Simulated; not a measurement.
# Ce4Mn2O6, a composed functional: a self-consistent calculation at fixed positions

Program: an electronic-structure code (development build), plane waves with its own PAW datasets. The cell is a known structure type with other elements put in, at an estimated volume. It was generated, and needn't be a real material.

## Input

Lengths are in Å, energies in eV and positions fractional. Keys for the starting density, mixing and convergence are left out.

```yaml
crystal:
  lattice:
    - [2.88890904, 4.99340767, 0.0]
    - [2.88890904, -4.99340767, 0.0]
    - [1.96245684, 0.0, -5.54598792]
  atoms:
    - { symbol: Ce, position: [0.33873, 0.66127, 0.5] }
    - { symbol: Ce, position: [0.66127, 0.33873, 0.5] }
    - { symbol: Ce, position: [0.0, 0.0, 0.5] }
    - { symbol: Ce, position: [0.5, 0.5, 0.0] }
    - { symbol: Mn, position: [0.16707, 0.83293, 0.0] }
    - { symbol: Mn, position: [0.83293, 0.16707, 0.0] }
    - { symbol: O, position: [0.42431, 0.06806, 0.22461] }
    - { symbol: O, position: [0.93194, 0.57569, 0.77539] }
    - { symbol: O, position: [0.57569, 0.93194, 0.77539] }
    - { symbol: O, position: [0.06806, 0.42431, 0.22461] }
    - { symbol: O, position: [0.22026, 0.22026, 0.77229] }
    - { symbol: O, position: [0.77974, 0.77974, 0.22771] }
kpoints:
  mp_grid: { grid: [4, 4, 3], shift: [0.0, 0.0, 0.0] }
magnetization:
  spin_polarized: false
scf:
  occupations: { method: methfessel_paxton, width: 0.0526 }
  lower_state_search: "off"
hamiltonian:
  pseudopotentials: { kind: paw }
  xc: { exchange: { pbe: 0.23, rpbe: 0.77 }, correlation: pbe }
basis:
  ecutwfc: 420
```

## Result

- Free energy: -37557.8721 eV per cell, -3129.8227 eV per atom (its zero depends on the PAW datasets)
- Energy extrapolated to zero smearing: -37557.8719 eV per cell
- Valence electrons: 114
- k-points at the start of the run: 17
- Spin: not polarised

Electrons near each atom are the smooth valence density's integral over a sphere (radii in Å: Ce 1.40, Mn 1.40, O 0.95). The spheres may overlap, only waves up to 11 Å⁻¹ are summed, and the values aren't ionic charges.

| Atom | Electrons |
|---|---|
| Ce 1 | 9.61 |
| Ce 2 | 9.61 |
| Ce 3 | 9.62 |
| Ce 4 | 9.58 |
| Mn 5 | 14.31 |
| Mn 6 | 14.31 |
| O 7 | 5.67 |
| O 8 | 5.67 |
| O 9 | 5.67 |
| O 10 | 5.67 |
| O 11 | 5.68 |
| O 12 | 5.68 |

Long-wave Fourier components of the smooth valence density, as its integral over the cell times exp(-iG·r), in electrons:

| h k l | d, Å | Re | Im |
|---|---|---|---|
| 0 0 1 | 5.546 | 13.8 | 0.00 |
| 1 -1 0 | 4.993 | -6.28 | 0.00 |
| 0 1 0 | 4.782 | 6.39 | 0.00 |
| 1 0 0 | 4.782 | 6.39 | 0.00 |
| 0 1 1 | 4.297 | 6.84 | 0.00 |
| 1 0 1 | 4.297 | 6.84 | 0.00 |
| 1 -1 1 | 3.711 | -6.84 | 0.00 |
| 1 -1 -1 | 3.711 | -6.84 | 0.00 |
| 0 1 -1 | 3.189 | 5.24 | 0.00 |
| 1 0 -1 | 3.189 | 5.24 | 0.00 |
| 1 1 1 | 2.849 | 10.4 | 0.00 |
| 1 -2 0 | 2.841 | -10.8 | 0.00 |
| 2 -1 0 | 2.841 | -10.8 | 0.00 |
| 0 1 2 | 2.778 | 3.99 | 0.00 |

This state isn't known to be the ground state.
